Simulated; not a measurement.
# In2Ag4Sc2, PBE: a self-consistent calculation at fixed positions

Program: an electronic-structure code (development build), plane waves with its own PAW datasets. The cell is a slab in vacuum. It was generated, and needn't be a real material.

## Input

Lengths are in Å, energies in eV and positions fractional. Keys for the starting density, mixing and convergence are left out.

```yaml
crystal:
  lattice:
    - [4.888021, 0.0, 0.0]
    - [0.00214, 5.00961, 0.0]
    - [0.0, 0.0, 15.881893]
  atoms:
    - { symbol: In, position: [0.649359, 0.662726, 0.163829] }
    - { symbol: In, position: [0.139163, 0.23534, 0.374378] }
    - { symbol: Ag, position: [0.169546, 0.669383, 0.046159] }
    - { symbol: Ag, position: [0.60411, 0.159698, 0.260013] }
    - { symbol: Ag, position: [0.58347, 0.157927, 0.054989] }
    - { symbol: Ag, position: [0.154973, 0.735404, 0.263589] }
    - { symbol: Sc, position: [0.137731, 0.177797, 0.156963] }
    - { symbol: Sc, position: [0.635408, 0.671176, 0.380845] }
kpoints:
  mp_grid: { grid: [4, 4, 1], shift: [0.0, 0.5, 0.0] }
magnetization:
  spin_polarized: false
scf:
  occupations: { method: fermi_dirac }
  lower_state_search: "off"
hamiltonian:
  pseudopotentials: { kind: paw }
  xc: pbe
basis:
  ecutwfc: 420
```

## Result

- Free energy: -45828.1127 eV per cell, -5728.5141 eV per atom (its zero depends on the PAW datasets)
- Energy extrapolated to zero smearing: -45828.0057 eV per cell
- Valence electrons: 124
- k-points at the start of the run: 8
- Spin: not polarised

Electrons near each atom are the smooth valence density's integral over a sphere (radii in Å: In 1.40, Ag 1.40, Sc 1.40). The spheres may overlap, only waves up to 11 Å⁻¹ are summed, and the values aren't ionic charges.

| Atom | Electrons |
|---|---|
| In 1 | 11.42 |
| In 2 | 11.37 |
| Ag 3 | 17.91 |
| Ag 4 | 18.08 |
| Ag 5 | 17.95 |
| Ag 6 | 18.08 |
| Sc 7 | 9.42 |
| Sc 8 | 9.24 |

Long-wave Fourier components of the smooth valence density, as its integral over the cell times exp(-iG·r), in electrons:

| h k l | d, Å | Re | Im |
|---|---|---|---|
| 0 0 1 | 15.882 | 28.4 | -85.1 |
| 0 0 2 | 7.941 | -15.5 | -13.7 |
| 0 0 3 | 5.294 | 20.2 | -11.1 |
| 0 1 0 | 5.010 | 3.50 | 1.22 |
| 1 0 0 | 4.888 | -9.34 | -9.40 |
| 0 1 1 | 4.778 | 2.73 | -1.80 |
| 0 1 -1 | 4.778 | 1.09 | 6.84 |
| 1 0 1 | 4.672 | -10.6 | 2.24 |
| 1 0 -1 | 4.672 | -2.01 | -9.49 |
| 0 1 2 | 4.237 | -4.21 | -3.66 |
| 0 1 -2 | 4.237 | -7.38 | 0.57 |
| 1 0 2 | 4.163 | 1.15 | 2.62 |
| 1 0 -2 | 4.163 | -1.38 | -8.55 |
| 0 0 4 | 3.970 | 9.56 | -22.9 |

This state isn't known to be the ground state.
